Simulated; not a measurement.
# OCH2I2, r2SCAN: a self-consistent calculation at fixed positions

Program: an electronic-structure code (development build), plane waves with its own PAW datasets. The system is an isolated atom, molecule or cluster in a periodic box.

## Input

Lengths are in Å, energies in eV and positions fractional. Keys for the starting density, mixing and convergence are left out.

```yaml
crystal:
  lattice:
    - [14.84579, 0.0, 0.0]
    - [0.0, 14.604527, 0.0]
    - [0.0, 0.0, 13.544857]
  atoms:
    - { symbol: O, position: [0.55698774, 0.445616032, 0.562908295] }
    - { symbol: C, position: [0.49990183, 0.485450912, 0.498896056] }
    - { symbol: H, position: [0.612379635, 0.487814991, 0.552194706] }
    - { symbol: I, position: [0.387620365, 0.394023763, 0.456317192] }
    - { symbol: I, position: [0.427203409, 0.605976237, 0.575150147] }
    - { symbol: H, position: [0.526930552, 0.516123899, 0.424849853] }
kpoints:
  mp_grid: { grid: [1, 1, 1], shift: [0.0, 0.0, 0.0] }
magnetization:
  spin_polarized: false
scf:
  occupations: { method: fermi_dirac }
  lower_state_search: "off"
hamiltonian:
  pseudopotentials: { kind: paw }
  xc: r2scan
basis:
  ecutwfc: 500
```

## Result

- Free energy: -15905.9226 eV per cell, -2650.9871 eV per atom (its zero depends on the PAW datasets)
- Energy extrapolated to zero smearing: -15905.9226 eV per cell
- Valence electrons: 46
- k-points at the start of the run: 1
- Spin: not polarised

Electrons near each atom are the smooth valence density's integral over a sphere (radii in Å: O 0.95, C 1.06, H 0.66, I 1.40). The spheres may overlap, only waves up to 11 Å⁻¹ are summed, and the values aren't ionic charges.

| Atom | Electrons |
|---|---|
| O 1 | 5.97 |
| C 2 | 4.32 |
| H 3 | 0.88 |
| I 4 | 15.09 |
| I 5 | 15.07 |
| H 6 | 0.78 |

Long-wave Fourier components of the smooth valence density, as its integral over the cell times exp(-iG·r), in electrons:

| h k l | d, Å | Re | Im |
|---|---|---|---|
| 1 0 0 | 14.846 | -38.7 | -15.4 |
| 0 1 0 | 14.604 | -37.4 | -2.32 |
| 0 0 1 | 13.545 | -41.6 | 5.23 |
| 1 1 0 | 10.411 | 30.3 | 12.2 |
| 1 -1 0 | 10.411 | 32.9 | 10.5 |
| 1 0 1 | 10.006 | 34.4 | 8.71 |
| 1 0 -1 | 10.006 | 35.4 | 19.1 |
| 0 1 1 | 9.931 | 27.5 | -1.52 |
| 0 1 -1 | 9.931 | 40.2 | 7.18 |
| 1 1 1 | 8.255 | -21.3 | -3.41 |
| 1 1 -1 | 8.255 | -32.8 | -19.8 |
| 1 -1 1 | 8.255 | -34.8 | -8.53 |
| 1 -1 -1 | 8.255 | -25.5 | -9.34 |
| 2 0 0 | 7.423 | 20.8 | 22.7 |

This state isn't known to be the ground state.
